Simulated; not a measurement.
# Ge2Ag2Ba, PBE: a self-consistent calculation at fixed positions

Program: an electronic-structure code (development build), plane waves with its own PAW datasets. The cell is strained, with displaced atoms. It was generated, and needn't be a real material.

## Input

Lengths are in Å, energies in eV and positions fractional. Keys for the starting density, mixing and convergence are left out.

```yaml
crystal:
  lattice:
    - [-0.051309, 4.497625, -0.016987]
    - [4.602204, -0.051309, 0.034265]
    - [2.235459, 2.242982, -5.28941]
  atoms:
    - { symbol: Ge, position: [0.390245, 0.389029, 0.224199] }
    - { symbol: Ge, position: [0.610404, 0.627113, 0.773358] }
    - { symbol: Ag, position: [0.780205, 0.267457, 0.495507] }
    - { symbol: Ag, position: [0.239662, 0.761351, 0.505535] }
    - { symbol: Ba, position: [0.971701, 0.970923, 0.018687] }
kpoints:
  mp_grid: { grid: [4, 4, 4], shift: [0.5, 0.0, 0.0] }
magnetization:
  spin_polarized: false
scf:
  occupations: { method: fermi_dirac, width: 0.0774 }
  lower_state_search: "off"
hamiltonian:
  pseudopotentials: { kind: paw }
  xc: pbe
basis:
  ecutwfc: 420
```

## Result

- Free energy: -29722.0780 eV per cell, -5944.4156 eV per atom (its zero depends on the PAW datasets)
- Energy extrapolated to zero smearing: -29722.0551 eV per cell
- Valence electrons: 76
- k-points at the start of the run: 32
- Spin: not polarised

Electrons near each atom are the smooth valence density's integral over a sphere (radii in Å: Ge 1.40, Ag 1.40, Ba 1.40). The spheres may overlap, only waves up to 11 Å⁻¹ are summed, and the values aren't ionic charges.

| Atom | Electrons |
|---|---|
| Ge 1 | 13.05 |
| Ge 2 | 13.02 |
| Ag 3 | 18.14 |
| Ag 4 | 18.14 |
| Ba 5 | 7.42 |

Long-wave Fourier components of the smooth valence density, as its integral over the cell times exp(-iG·r), in electrons:

| h k l | d, Å | Re | Im |
|---|---|---|---|
| 0 0 1 | 5.298 | -22.4 | -0.67 |
| 0 1 0 | 4.243 | -11.8 | 1.92 |
| 0 1 1 | 4.197 | -12.7 | 1.17 |
| 1 0 1 | 4.150 | -14.4 | 0.43 |
| 1 0 0 | 4.128 | -8.21 | 0.76 |
| 1 -1 0 | 3.253 | -2.44 | 0.22 |
| 1 1 1 | 3.180 | -2.22 | 4.06 |
| 0 1 -1 | 2.822 | 14.5 | 0.17 |
| 1 -1 1 | 2.792 | 28.5 | 0.34 |
| 1 0 2 | 2.787 | 14.4 | -0.14 |
| 0 1 2 | 2.782 | 13.0 | -0.57 |
| 1 0 -1 | 2.768 | 8.42 | 0.97 |
| 1 -1 -1 | 2.752 | 30.0 | 1.21 |
| 1 1 0 | 2.733 | 28.0 | -2.69 |

This state isn't known to be the ground state.
